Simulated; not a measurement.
# Zr2Ge4, a composed functional: a self-consistent calculation at fixed positions

Program: an electronic-structure code (development build), plane waves with its own PAW datasets. The cell is a known structure type with other elements put in, at an estimated volume. It was generated, and needn't be a real material.

## Input

Lengths are in Å, energies in eV and positions fractional. Keys for the starting density, mixing and convergence are left out.

```yaml
crystal:
  lattice:
    - [3.805501, 0.0, 0.0]
    - [1.90275, -7.482535, 0.0]
    - [0.0, 0.0, -3.769993]
  atoms:
    - { symbol: Zr, position: [0.106, 0.788, 0.75] }
    - { symbol: Zr, position: [0.894, 0.212, 0.25] }
    - { symbol: Ge, position: [0.75, 0.5, 0.75] }
    - { symbol: Ge, position: [0.25, 0.5, 0.25] }
    - { symbol: Ge, position: [0.441, 0.118, 0.75] }
    - { symbol: Ge, position: [0.559, 0.882, 0.25] }
kpoints:
  mp_grid: { grid: [5, 3, 5], shift: [0.5, 0.5, 0.5] }
magnetization:
  spin_polarized: false
scf:
  occupations: { method: fermi_dirac }
  lower_state_search: "off"
hamiltonian:
  pseudopotentials: { kind: paw }
  xc: { exchange: { rpbe: 0.4, pbe: 0.6 }, correlation: pbe }
basis:
  ecutwfc: 420
```

## Result

- Free energy: -25565.7408 eV per cell, -4260.9568 eV per atom (its zero depends on the PAW datasets)
- Energy extrapolated to zero smearing: -25565.7097 eV per cell
- Valence electrons: 80
- k-points at the start of the run: 24
- Spin: not polarised

Electrons near each atom are the smooth valence density's integral over a sphere (radii in Å: Zr 1.40, Ge 1.40). The spheres may overlap, only waves up to 11 Å⁻¹ are summed, and the values aren't ionic charges.

| Atom | Electrons |
|---|---|
| Zr 1 | 10.15 |
| Zr 2 | 10.15 |
| Ge 3 | 13.10 |
| Ge 4 | 13.10 |
| Ge 5 | 13.19 |
| Ge 6 | 13.19 |

Long-wave Fourier components of the smooth valence density, as its integral over the cell times exp(-iG·r), in electrons:

| h k l | d, Å | Re | Im |
|---|---|---|---|
| 0 1 0 | 7.482 | -1.88 | 0.00 |
| 0 2 0 | 3.741 | 10.3 | 0.00 |
| 1 0 0 | 3.688 | -8.51 | 0.00 |
| 1 1 0 | 3.688 | -8.51 | 0.00 |
| 0 1 1 | 3.367 | 0.90 | 0.00 |
| 0 1 -1 | 3.367 | -0.90 | 0.00 |
| 1 2 0 | 3.026 | -13.6 | 0.00 |
| 1 -1 0 | 3.026 | -13.6 | 0.00 |
| 0 2 1 | 2.656 | 13.4 | 0.00 |
| 0 2 -1 | 2.656 | -13.4 | 0.00 |
| 1 0 1 | 2.636 | -5.25 | 0.00 |
| 1 0 -1 | 2.636 | 5.25 | 0.00 |
| 1 1 1 | 2.636 | 5.25 | 0.00 |
| 1 1 -1 | 2.636 | -5.25 | 0.00 |

This state isn't known to be the ground state.
